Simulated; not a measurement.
# Rb2F6Bi, HSE06: a self-consistent calculation at fixed positions

Program: an electronic-structure code (development build), plane waves with its own PAW datasets. The cell is a known structure type with other elements put in, then strained and with its atoms displaced. It was generated, and needn't be a real material.

## Input

Lengths are in Å, energies in eV and positions fractional. Keys for the starting density, mixing and convergence are left out.

```yaml
crystal:
  lattice:
    - [6.018231, -0.021115, 0.004401]
    - [-3.027402, 5.190159, -0.012674]
    - [0.003622, -0.009954, 4.95184]
  atoms:
    - { symbol: Rb, position: [0.331571, 0.662321, 0.695573] }
    - { symbol: Rb, position: [0.663794, 0.331662, 0.30498] }
    - { symbol: F, position: [0.142619, 0.858416, 0.214138] }
    - { symbol: F, position: [0.150305, 0.288607, 0.212281] }
    - { symbol: F, position: [0.712873, 0.856444, 0.211662] }
    - { symbol: F, position: [0.851123, 0.14363, 0.78695] }
    - { symbol: F, position: [0.283273, 0.146008, 0.786449] }
    - { symbol: F, position: [0.85535, 0.71016, 0.782953] }
    - { symbol: Bi, position: [0.011947, 0.01188, 0.993648] }
kpoints:
  mp_grid: { grid: [2, 2, 2], shift: [0, 0, 0] }
magnetization:
  spin_polarized: false
scf:
  occupations: { method: fermi_dirac, width: 0.0145 }
hamiltonian:
  pseudopotentials: { kind: paw }
  xc: hse06
basis:
  ecutwfc: 420
```

## Result

The hybrid ran on the mesh above. Its free energy and density were then corrected to a 4×4×4 mesh, by adding the change that a PBE run showed between the two meshes.

- Free energy: -23786.5288 eV per cell, -2642.9476 eV per atom (its zero depends on the PAW datasets)
- Valence electrons: 75
- k-points at the start of the run: 8
- Spin: not polarised

Electrons near each atom are the smooth valence density's integral over a sphere (radii in Å: Rb 1.40, F 0.96, Bi 1.40). The spheres may overlap, only waves up to 11 Å⁻¹ are summed, and the values aren't ionic charges.

| Atom | Electrons |
|---|---|
| Rb 1 | 7.46 |
| Rb 2 | 7.46 |
| F 3 | 6.87 |
| F 4 | 6.92 |
| F 5 | 6.85 |
| F 6 | 6.88 |
| F 7 | 6.96 |
| F 8 | 6.86 |
| Bi 9 | 15.22 |

Long-wave Fourier components of the smooth valence density, as its integral over the cell times exp(-iG·r), in electrons:

| h k l | d, Å | Re | Im |
|---|---|---|---|
| 1 -1 0 | 5.220 | 18.4 | -0.06 |
| 1 0 0 | 5.188 | 17.7 | -0.89 |
| 0 1 0 | 5.179 | 17.7 | -1.03 |
| 0 0 1 | 4.952 | 15.6 | 0.48 |
| 1 -1 1 | 3.598 | 12.0 | 0.33 |
| 1 -1 -1 | 3.587 | 15.1 | 0.11 |
| 0 1 -1 | 3.587 | 14.8 | -0.79 |
| 1 0 -1 | 3.583 | 12.3 | -1.35 |
| 1 0 1 | 3.581 | 14.4 | -0.06 |
| 0 1 1 | 3.572 | 12.3 | -0.80 |
| 2 -1 0 | 3.009 | 7.23 | -1.71 |
| 1 -2 0 | 3.004 | 7.13 | 0.61 |
| 1 1 0 | 2.986 | 6.85 | -0.62 |
| 2 -2 0 | 2.610 | -9.92 | -0.43 |

This state isn't known to be the ground state.
